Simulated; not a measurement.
# Zn2Sb2Ca, r2SCAN: a self-consistent calculation at fixed positions

Program: an electronic-structure code (development build), plane waves with its own PAW datasets. The cell is a crystal's, with a point defect. It was generated, and needn't be a real material.

## Input

Lengths are in Å, energies in eV and positions fractional. Keys for the starting density, mixing and convergence are left out.

```yaml
crystal:
  lattice:
    - [4.523625, -0.101646, -0.226946]
    - [-2.34984, 3.878634, 0.219236]
    - [-0.381429, 0.205254, 7.337944]
  atoms:
    - { symbol: Zn, position: [0.348915, 0.674434, 0.650015] }
    - { symbol: Sb, position: [0.675784, 0.363863, 0.352335] }
    - { symbol: Ca, position: [0.959237, 0.95773, 0.979026] }
    - { symbol: Zn, position: [0.341573, 0.675568, 0.260551] }
    - { symbol: Sb, position: [0.649841, 0.314624, 0.729355] }
kpoints:
  mp_grid: { grid: [5, 5, 3], shift: [0.5, 0.0, 0.0] }
magnetization:
  spin_polarized: false
scf:
  occupations: { method: fermi_dirac }
  lower_state_search: "off"
hamiltonian:
  pseudopotentials: { kind: paw }
  xc: r2scan
basis:
  ecutwfc: 500
```

## Result

- Free energy: -21472.2017 eV per cell, -4294.4403 eV per atom (its zero depends on the PAW datasets)
- Energy extrapolated to zero smearing: -21472.1724 eV per cell
- Valence electrons: 64
- k-points at the start of the run: 38
- Spin: not polarised

Electrons near each atom are the smooth valence density's integral over a sphere (radii in Å: Zn 1.40, Sb 1.40, Ca 1.40). The spheres may overlap, only waves up to 11 Å⁻¹ are summed, and the values aren't ionic charges.

| Atom | Electrons |
|---|---|
| Zn 1 | 11.22 |
| Sb 2 | 13.18 |
| Ca 3 | 8.39 |
| Zn 4 | 11.29 |
| Sb 5 | 13.34 |

Long-wave Fourier components of the smooth valence density, as its integral over the cell times exp(-iG·r), in electrons:

| h k l | d, Å | Re | Im |
|---|---|---|---|
| 0 0 1 | 7.302 | -8.43 | 1.58 |
| 1 -1 0 | 3.951 | -12.2 | -2.46 |
| 0 1 0 | 3.821 | -13.3 | 0.98 |
| 1 0 0 | 3.811 | -15.2 | 3.99 |
| 1 -1 -1 | 3.655 | 9.56 | 1.38 |
| 0 0 2 | 3.651 | -18.8 | 1.35 |
| 1 0 -1 | 3.463 | 15.5 | 0.81 |
| 0 1 1 | 3.460 | 17.4 | 4.87 |
| 1 -1 1 | 3.319 | 13.7 | 1.25 |
| 0 1 -1 | 3.315 | 8.26 | -0.85 |
| 1 0 1 | 3.300 | 9.68 | -0.67 |
| 1 -1 -2 | 2.850 | 3.79 | -2.45 |
| 1 0 -2 | 2.717 | 27.2 | -1.44 |
| 0 1 2 | 2.711 | 23.5 | 1.00 |

This state isn't known to be the ground state.
